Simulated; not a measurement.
# Cs2Pb2F6, RPBE: a self-consistent calculation at fixed positions

Program: an electronic-structure code (development build), plane waves with its own PAW datasets. The cell matches entry 1525672 of the Crystallography Open Database, at 0.976 times its volume per atom.

## Input

Lengths are in Å, energies in eV and positions fractional. Keys for the starting density, mixing and convergence are left out.

```yaml
crystal:
  lattice:
    - [3.39758542, 1.96159529, 5.33055138]
    - [-3.39758542, 1.96159529, 5.33055138]
    - [0.0, -3.9232005, 5.33055138]
  atoms:
    - { symbol: Cs, position: [0.2428, 0.2428, 0.2428] }
    - { symbol: Cs, position: [0.7428, 0.7428, 0.7428] }
    - { symbol: Pb, position: [0.9924, 0.9924, 0.9924] }
    - { symbol: Pb, position: [0.4924, 0.4924, 0.4924] }
    - { symbol: F, position: [0.7819, 0.6854, 0.2827] }
    - { symbol: F, position: [0.2827, 0.7819, 0.6854] }
    - { symbol: F, position: [0.6854, 0.2827, 0.7819] }
    - { symbol: F, position: [0.7827, 0.1854, 0.2819] }
    - { symbol: F, position: [0.1854, 0.2819, 0.7827] }
    - { symbol: F, position: [0.2819, 0.7827, 0.1854] }
kpoints:
  mp_grid: { grid: [3, 3, 3], shift: [0.5, 0.5, 0.5] }
magnetization:
  spin_polarized: false
scf:
  occupations: { method: fermi_dirac }
  lower_state_search: "off"
hamiltonian:
  pseudopotentials: { kind: paw }
  xc: rpbe
basis:
  ecutwfc: 420
```

## Result

- Free energy: -40074.8359 eV per cell, -4007.4836 eV per atom (its zero depends on the PAW datasets)
- Energy extrapolated to zero smearing: -40074.8359 eV per cell
- Valence electrons: 88
- k-points at the start of the run: 6
- Spin: not polarised

Electrons near each atom are the smooth valence density's integral over a sphere (radii in Å: Cs 1.40, Pb 1.40, F 0.96). The spheres may overlap, only waves up to 11 Å⁻¹ are summed, and the values aren't ionic charges.

| Atom | Electrons |
|---|---|
| Cs 1 | 6.71 |
| Cs 2 | 6.71 |
| Pb 3 | 11.88 |
| Pb 4 | 11.88 |
| F 5 | 6.70 |
| F 6 | 6.70 |
| F 7 | 6.70 |
| F 8 | 6.70 |
| F 9 | 6.70 |
| F 10 | 6.70 |

Long-wave Fourier components of the smooth valence density, as its integral over the cell times exp(-iG·r), in electrons:

| h k l | d, Å | Re | Im |
|---|---|---|---|
| 1 0 1 | 4.739 | 21.5 | -4.17 |
| 0 1 1 | 4.739 | 21.5 | -4.17 |
| 1 1 0 | 4.739 | 21.5 | -4.17 |
| 0 1 -1 | 3.398 | 12.5 | 0.00 |
| 1 0 -1 | 3.398 | 12.5 | 0.00 |
| 1 -1 0 | 3.398 | 12.5 | 0.00 |
| 2 1 1 | 3.307 | 12.4 | -0.12 |
| 1 1 2 | 3.307 | 12.4 | -0.12 |
| 1 2 1 | 3.307 | 12.4 | -0.12 |
| 1 0 2 | 2.865 | -12.3 | -0.01 |
| 2 0 1 | 2.865 | 12.3 | 0.01 |
| 0 1 2 | 2.865 | 12.3 | 0.01 |
| 2 1 0 | 2.865 | -12.3 | -0.01 |
| 0 2 1 | 2.865 | -12.3 | -0.01 |

This state isn't known to be the ground state.
